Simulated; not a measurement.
# Zn2O2, PBE: a self-consistent calculation at fixed positions

Program: an electronic-structure code (development build), plane waves with its own PAW datasets. The cell matches entry 9004178 of the Crystallography Open Database, at 0.997 times its volume per atom.

## Input

Lengths are in Å, energies in eV and positions fractional. Keys for the starting density, mixing and convergence are left out.

```yaml
crystal:
  lattice:
    - [3.24645094, 0.0, 0.0]
    - [-1.62322547, 2.81150604, 0.0]
    - [0.0, 0.0, 5.19907719]
  atoms:
    - { symbol: Zn, position: [0.33333, 0.66667, 0.0] }
    - { symbol: Zn, position: [0.66666, 0.33333, 0.5] }
    - { symbol: O, position: [0.33333, 0.66667, 0.3821] }
    - { symbol: O, position: [0.66666, 0.33333, 0.8821] }
kpoints:
  mp_grid: { grid: [6, 6, 4], shift: [0.0, 0.0, 0.0] }
magnetization:
  spin_polarized: false
scf:
  occupations: { method: fermi_dirac }
hamiltonian:
  pseudopotentials: { kind: paw }
  xc: pbe
basis:
  ecutwfc: 420
```

## Result

- Free energy: -7773.6605 eV per cell, -1943.4151 eV per atom (its zero depends on the PAW datasets)
- Energy extrapolated to zero smearing: -7773.6602 eV per cell
- Valence electrons: 36
- k-points at the start of the run: 21
- Spin: not polarised

Electrons near each atom are the smooth valence density's integral over a sphere (radii in Å: Zn 1.40, O 0.95). The spheres may overlap, only waves up to 11 Å⁻¹ are summed, and the values aren't ionic charges.

| Atom | Electrons |
|---|---|
| Zn 1 | 11.85 |
| Zn 2 | 11.85 |
| O 3 | 5.72 |
| O 4 | 5.72 |

Long-wave Fourier components of the smooth valence density, as its integral over the cell times exp(-iG·r), in electrons:

| h k l | d, Å | Re | Im |
|---|---|---|---|
| 1 0 0 | 2.812 | -12.5 | 0.00 |
| 1 -1 0 | 2.812 | -12.5 | 0.00 |
| 0 1 0 | 2.812 | -12.5 | 0.00 |
| 0 0 2 | 2.599 | 16.3 | 8.09 |
| 0 1 1 | 2.473 | 4.53 | 8.10 |
| 0 1 -1 | 2.473 | -4.53 | 8.10 |
| 1 0 1 | 2.473 | -4.53 | -8.10 |
| 1 0 -1 | 2.473 | 4.53 | -8.10 |
| 1 -1 1 | 2.473 | 4.53 | 8.10 |
| 1 -1 -1 | 2.473 | -4.53 | 8.10 |
| 0 1 2 | 1.909 | -6.48 | -2.77 |
| 0 1 -2 | 1.909 | -6.48 | 2.77 |
| 1 0 2 | 1.909 | -6.48 | -2.77 |
| 1 0 -2 | 1.909 | -6.48 | 2.77 |

This state isn't known to be the ground state.
